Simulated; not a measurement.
# LuS2Rb, r2SCAN with spin-orbit coupling: a self-consistent calculation at fixed positions

Program: an electronic-structure code (development build), plane waves with its own PAW datasets. The cell is strained, with displaced atoms. It was generated, and needn't be a real material.

## Input

Lengths are in Å, energies in eV and positions fractional. Keys for the starting density, mixing and convergence are left out.

```yaml
crystal:
  lattice:
    - [1.971083, 3.489129, -0.02152]
    - [-2.00461, 3.508486, 0.002566]
    - [-0.034768, -2.353413, 7.596663]
  atoms:
    - { symbol: Lu, position: [0.473646, 0.5181, 0.517019] }
    - { symbol: S, position: [0.240586, 0.215709, 0.687786] }
    - { symbol: S, position: [0.781834, 0.742121, 0.290071] }
    - { symbol: Rb, position: [0.933102, 0.049891, 0.997583] }
kpoints:
  mp_grid: { grid: [5, 5, 3], shift: [0.0, 0.5, 0.0] }
magnetization:
  noncollinear: true
  spin_orbit: true
scf:
  occupations: { method: fermi_dirac, width: 0.039 }
hamiltonian:
  pseudopotentials: { kind: paw_fr }
  xc: r2scan
basis:
  ecutwfc: 500
```

## Result

- Free energy: -19811.9107 eV per cell, -4952.9777 eV per atom (its zero depends on the PAW datasets)
- Energy extrapolated to zero smearing: -19811.9107 eV per cell
- Valence electrons: 46
- k-points at the start of the run: 38
- Spin: spinor wavefunctions, with every site's spin moment under 0.01 μB

Electrons near each atom are the smooth valence density's integral over a sphere (radii in Å: Lu 1.40, S 1.32, Rb 1.40). The spheres may overlap, only waves up to 11 Å⁻¹ are summed, and the values aren't ionic charges.

| Atom | Electrons |
|---|---|
| Lu 1 | 22.76 |
| S 2 | 5.49 |
| S 3 | 5.35 |
| Rb 4 | 7.51 |

Long-wave Fourier components of the smooth valence density, as its integral over the cell times exp(-iG·r), in electrons:

| h k l | d, Å | Re | Im |
|---|---|---|---|
| 0 0 1 | 7.590 | -18.7 | 2.26 |
| 0 0 2 | 3.795 | 18.1 | -4.73 |
| 1 1 -1 | 3.461 | -12.6 | -2.46 |
| 0 1 0 | 3.435 | -13.0 | 0.64 |
| 1 0 0 | 3.397 | -12.8 | -1.13 |
| 1 1 0 | 3.339 | 16.6 | 1.07 |
| 0 1 -1 | 3.313 | 16.4 | -2.05 |
| 1 0 -1 | 3.307 | 15.6 | 7.61 |
| 1 1 -2 | 2.988 | 25.6 | 4.41 |
| 0 1 1 | 2.974 | 25.4 | -3.94 |
| 1 0 1 | 2.928 | 25.2 | 2.70 |
| 1 1 1 | 2.767 | -10.3 | 1.66 |
| 1 0 -2 | 2.764 | -9.50 | -5.15 |
| 0 1 -2 | 2.750 | -10.3 | -2.88 |

This state isn't known to be the ground state.
